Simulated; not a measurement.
# Pd4Sm4Pb2, r2SCAN: a self-consistent calculation at fixed positions

Program: an electronic-structure code (development build), plane waves with its own PAW datasets. The cell is strained, with displaced atoms. It was generated, and needn't be a real material.

## Input

Lengths are in Å, energies in eV and positions fractional. Keys for the starting density, mixing and convergence are left out.

```yaml
crystal:
  lattice:
    - [7.80625, -2.5e-05, 0.000589]
    - [-2.5e-05, 7.803906, -9.2e-05]
    - [0.000284, -4.4e-05, 3.756339]
  atoms:
    - { symbol: Pd, position: [0.368103, 0.866364, 0.998816] }
    - { symbol: Pd, position: [0.12683, 0.38014, 0.016862] }
    - { symbol: Pd, position: [0.622187, 0.125386, 0.029499] }
    - { symbol: Pd, position: [0.883579, 0.636531, 0.005572] }
    - { symbol: Sm, position: [0.191464, 0.675132, 0.521592] }
    - { symbol: Sm, position: [0.324347, 0.180644, 0.521982] }
    - { symbol: Sm, position: [0.816816, 0.331911, 0.51589] }
    - { symbol: Sm, position: [0.687341, 0.825075, 0.510956] }
    - { symbol: Pb, position: [0.994749, 0.005427, 0.978441] }
    - { symbol: Pb, position: [0.510478, 0.504506, 0.985799] }
kpoints:
  mp_grid: { grid: [3, 3, 5], shift: [0.5, 0.5, 0.0] }
magnetization:
  spin_polarized: false
scf:
  occupations: { method: fermi_dirac }
  lower_state_search: standard
hamiltonian:
  pseudopotentials: { kind: paw }
  xc: r2scan
basis:
  ecutwfc: 500
```

## Result

- Free energy: -84805.3249 eV per cell, -8480.5325 eV per atom (its zero depends on the PAW datasets)
- Energy extrapolated to zero smearing: -84804.9906 eV per cell
- Valence electrons: 164
- k-points at the start of the run: 23
- Spin: not polarised

Electrons near each atom are the smooth valence density's integral over a sphere (radii in Å: Pd 1.40, Sm 1.40, Pb 1.40). The spheres may overlap, only waves up to 11 Å⁻¹ are summed, and the values aren't ionic charges.

| Atom | Electrons |
|---|---|
| Pd 1 | 17.42 |
| Pd 2 | 17.41 |
| Pd 3 | 17.41 |
| Pd 4 | 17.43 |
| Sm 5 | 13.79 |
| Sm 6 | 13.74 |
| Sm 7 | 13.74 |
| Sm 8 | 13.76 |
| Pb 9 | 12.13 |
| Pb 10 | 12.16 |

Long-wave Fourier components of the smooth valence density, as its integral over the cell times exp(-iG·r), in electrons:

| h k l | d, Å | Re | Im |
|---|---|---|---|
| 1 0 0 | 7.806 | -0.14 | -0.11 |
| 0 1 0 | 7.804 | -1.18 | 1.82 |
| 1 -1 0 | 5.519 | -18.1 | -0.01 |
| 1 1 0 | 5.519 | -16.8 | 2.30 |
| 2 0 0 | 3.903 | -9.85 | 1.07 |
| 0 2 0 | 3.902 | -8.86 | -0.14 |
| 0 0 1 | 3.756 | 30.9 | 2.38 |
| 2 -1 0 | 3.491 | 11.6 | 3.43 |
| 2 1 0 | 3.491 | -11.9 | 0.14 |
| 1 -2 0 | 3.490 | -6.02 | 0.17 |
| 1 2 0 | 3.490 | 8.25 | 2.03 |
| 1 0 1 | 3.385 | 3.20 | 0.12 |
| 0 1 -1 | 3.385 | 2.42 | 1.58 |
| 1 0 -1 | 3.385 | -0.55 | -1.39 |

This state isn't known to be the ground state.
